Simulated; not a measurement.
# Co4N2, PBEsol +U: a self-consistent calculation at fixed positions

Program: an electronic-structure code (development build), plane waves with its own PAW datasets. The cell is strained, with displaced atoms. It was generated, and needn't be a real material.

## Input

Lengths are in Å, energies in eV and positions fractional. Keys for the starting density, mixing and convergence are left out.

```yaml
crystal:
  lattice:
    - [2.794265, 0.012868, -0.007748]
    - [0.02077, 4.541193, 0.029587]
    - [-0.011796, 0.027908, 4.257771]
  atoms:
    - { symbol: Co, position: [0.0001, 0.314326, 0.280938], spin: 3.0 }
    - { symbol: Co, position: [0.512612, 0.163435, 0.747386], spin: 3.0 }
    - { symbol: Co, position: [0.993465, 0.672638, 0.741802], spin: -3.0 }
    - { symbol: Co, position: [0.482431, 0.820631, 0.243959], spin: 3.0 }
    - { symbol: "N", position: [0.001499, 0.011244, 0.997311] }
    - { symbol: "N", position: [0.494577, 0.498084, 0.484433] }
kpoints:
  mp_grid: { grid: [6, 4, 4], shift: [0.5, 0.0, 0.5] }
magnetization:
  spin_polarized: true
scf:
  occupations: { method: fermi_dirac }
hamiltonian:
  pseudopotentials: { kind: paw }
  xc: pbesol
  hubbard:
    projectors: all-electron-ortho-atomic
    sites:
      - { species: Co, l: d, u_eff: 1.99 }
      - { species: "N", l: p, u_eff: 0.0 }
    v: [{ species: [Co, "N"], l: [d, p], v: 1.03, r_cut: 2.131 }]
basis:
  ecutwfc: 420
```

## Result

- Free energy: -21124.4167 eV per cell, -3520.7361 eV per atom (its zero depends on the PAW datasets)
- Energy extrapolated to zero smearing: -21124.3532 eV per cell
- Valence electrons: 78
- k-points at the start of the run: 48
- Spin: collinear
- Total spin moment of the cell: about -0.2 μB

Electrons near each atom are the smooth valence density's integral over a sphere (radii in Å: Co 1.39, N 1.02). The spheres may overlap, only waves up to 11 Å⁻¹ are summed, and the values aren't ionic charges. The spin moments are the program's own, from other spheres that don't overlap.

| Atom | Electrons | Spin moment, μB |
|---|---|---|
| Co 1 | 17.87 | 0.16 |
| Co 2 | 17.72 | -0.17 |
| Co 3 | 17.47 | -0.42 |
| Co 4 | 17.74 | 0.22 |
| N 5 | 5.13 | 0.01 |
| N 6 | 5.22 | 0.00 |

Long-wave Fourier components of the smooth valence density, as its integral over the cell times exp(-iG·r), in electrons:

| h k l | d, Å | Re | Im |
|---|---|---|---|
| 0 1 0 | 4.541 | 1.27 | -0.14 |
| 0 0 1 | 4.257 | -3.23 | -0.05 |
| 0 1 1 | 3.126 | 7.61 | 2.62 |
| 0 1 -1 | 3.086 | 8.21 | 1.61 |
| 1 0 0 | 2.794 | 0.11 | -0.02 |
| 1 1 0 | 2.390 | -13.2 | -1.26 |
| 1 -1 0 | 2.370 | -16.0 | 0.83 |
| 1 0 -1 | 2.342 | 4.72 | -0.44 |
| 1 0 1 | 2.330 | -0.36 | 0.40 |
| 0 2 0 | 2.270 | -20.0 | -2.55 |
| 0 0 2 | 2.129 | -35.1 | 2.24 |
| 1 1 1 | 2.086 | -34.8 | -1.98 |
| 1 1 -1 | 2.082 | 36.7 | 3.08 |
| 1 -1 -1 | 2.081 | -33.5 | 0.42 |

This state isn't known to be the ground state.
